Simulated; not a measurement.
# Tb4Se3N2, PBE: a self-consistent calculation at fixed positions

Program: an electronic-structure code (development build), plane waves with its own PAW datasets. The cell is strained, with displaced atoms. It was generated, and needn't be a real material.

## Input

Lengths are in Å, energies in eV and positions fractional. Keys for the starting density, mixing and convergence are left out.

```yaml
crystal:
  lattice:
    - [-0.039366, 3.938547, 0.020654]
    - [6.752191, -2.035843, -0.028255]
    - [0.034824, 1.927668, -7.921261]
  atoms:
    - { symbol: Tb, position: [0.121869, 0.881555, 0.654963] }
    - { symbol: Tb, position: [0.907859, 0.114685, 0.364603] }
    - { symbol: Se, position: [0.985152, 0.993095, 0.008719] }
    - { symbol: "N", position: [0.301109, 0.928375, 0.355476] }
    - { symbol: "N", position: [0.716669, 0.060573, 0.644549] }
    - { symbol: Se, position: [0.393108, 0.54455, 0.768621] }
    - { symbol: Se, position: [0.623527, 0.435928, 0.208328] }
    - { symbol: Tb, position: [0.287147, 0.721503, 0.150066] }
    - { symbol: Tb, position: [0.674013, 0.267686, 0.853305] }
kpoints:
  mp_grid: { grid: [5, 3, 3], shift: [0.5, 0.5, 0.0] }
magnetization:
  spin_polarized: false
scf:
  occupations: { method: fermi_dirac }
  lower_state_search: "off"
hamiltonian:
  pseudopotentials: { kind: paw }
  xc: pbe
basis:
  ecutwfc: 420
```

## Result

- Free energy: -56944.3713 eV per cell, -6327.1524 eV per atom (its zero depends on the PAW datasets)
- Energy extrapolated to zero smearing: -56942.8611 eV per cell
- Valence electrons: 134
- k-points at the start of the run: 23
- Spin: not polarised

Electrons near each atom are the smooth valence density's integral over a sphere (radii in Å: Tb 1.40, Se 1.40, N 1.02). The spheres may overlap, only waves up to 11 Å⁻¹ are summed, and the values aren't ionic charges.

| Atom | Electrons |
|---|---|
| Tb 1 | 16.93 |
| Tb 2 | 16.96 |
| Se 3 | 15.15 |
| N 4 | 4.80 |
| N 5 | 4.85 |
| Se 6 | 15.08 |
| Se 7 | 15.09 |
| Tb 8 | 16.97 |
| Tb 9 | 16.96 |

Long-wave Fourier components of the smooth valence density, as its integral over the cell times exp(-iG·r), in electrons:

| h k l | d, Å | Re | Im |
|---|---|---|---|
| 0 0 1 | 7.931 | 14.3 | 0.67 |
| 0 1 0 | 6.731 | 15.8 | -0.62 |
| 0 1 1 | 5.156 | -10.8 | -0.10 |
| 0 1 -1 | 5.109 | -15.0 | -0.02 |
| 0 0 2 | 3.966 | -27.8 | -3.79 |
| 1 -1 0 | 3.706 | 0.19 | -2.83 |
| 1 -1 1 | 3.685 | 5.69 | -2.42 |
| 1 0 0 | 3.664 | 3.14 | -0.82 |
| 1 0 1 | 3.652 | -5.01 | -1.92 |
| 0 1 2 | 3.431 | 61.4 | 1.74 |
| 0 1 -2 | 3.403 | -7.41 | -4.22 |
| 0 2 0 | 3.366 | 13.7 | 2.03 |
| 0 2 1 | 3.109 | -10.3 | 3.46 |
| 1 -1 -1 | 3.104 | -3.41 | -4.64 |

This state isn't known to be the ground state.
